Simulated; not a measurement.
# Si2Mo6, a composed functional: a self-consistent calculation at fixed positions

Program: an electronic-structure code (development build), plane waves with its own PAW datasets. The cell is a known structure type with other elements put in, at an estimated volume. It was generated, and needn't be a real material.

## Input

Lengths are in Å, energies in eV and positions fractional. Keys for the starting density, mixing and convergence are left out.

```yaml
crystal:
  lattice:
    - [4.89702516, 0.0, 0.0]
    - [0.0, 4.89702516, 0.0]
    - [0.0, 0.0, 4.89702516]
  atoms:
    - { symbol: Si, position: [0.0, 0.0, 0.0] }
    - { symbol: Si, position: [0.5, 0.5, 0.5] }
    - { symbol: Mo, position: [0.25, 0.0, 0.5] }
    - { symbol: Mo, position: [0.5, 0.75, 0.0] }
    - { symbol: Mo, position: [0.75, 0.0, 0.5] }
    - { symbol: Mo, position: [0.5, 0.25, 0.0] }
    - { symbol: Mo, position: [0.0, 0.5, 0.75] }
    - { symbol: Mo, position: [0.0, 0.5, 0.25] }
kpoints:
  mp_grid: { grid: [4, 4, 4], shift: [0.0, 0.0, 0.0] }
magnetization:
  spin_polarized: false
scf:
  occupations: { method: cold, width: 0.0419 }
  lower_state_search: "off"
hamiltonian:
  pseudopotentials: { kind: paw }
  xc:
    exchange: { pbe: { weight: 1.0, kappa: 0.805, mu: 0.1738 } }
    correlation: pbesol
basis:
  ecutwfc: 420
```

## Result

- Free energy: -30860.5129 eV per cell, -3857.5641 eV per atom (its zero depends on the PAW datasets)
- Energy extrapolated to zero smearing: -30860.5135 eV per cell
- Valence electrons: 92
- k-points at the start of the run: 10
- Spin: not polarised

Electrons near each atom are the smooth valence density's integral over a sphere (radii in Å: Si 1.40, Mo 1.40). The spheres may overlap, only waves up to 11 Å⁻¹ are summed, and the values aren't ionic charges.

| Atom | Electrons |
|---|---|
| Si 1 | 3.74 |
| Si 2 | 3.74 |
| Mo 3 | 13.00 |
| Mo 4 | 13.00 |
| Mo 5 | 13.00 |
| Mo 6 | 13.00 |
| Mo 7 | 13.00 |
| Mo 8 | 13.00 |

Long-wave Fourier components of the smooth valence density, as its integral over the cell times exp(-iG·r), in electrons:

| h k l | d, Å | Re | Im |
|---|---|---|---|
| 0 1 1 | 3.463 | -14.7 | 0.00 |
| 0 1 -1 | 3.463 | -14.7 | 0.00 |
| 1 0 1 | 3.463 | -14.7 | 0.00 |
| 1 0 -1 | 3.463 | -14.7 | 0.00 |
| 1 1 0 | 3.463 | -14.7 | 0.00 |
| 1 -1 0 | 3.463 | -14.7 | 0.00 |
| 0 0 2 | 2.449 | 13.2 | 0.00 |
| 0 2 0 | 2.449 | 13.2 | 0.00 |
| 2 0 0 | 2.449 | 13.2 | 0.00 |
| 0 1 2 | 2.190 | 20.2 | 0.00 |
| 0 1 -2 | 2.190 | 20.2 | 0.00 |
| 0 2 1 | 2.190 | -20.2 | 0.00 |
| 0 2 -1 | 2.190 | -20.2 | 0.00 |
| 1 0 2 | 2.190 | -20.2 | 0.00 |

This state isn't known to be the ground state.
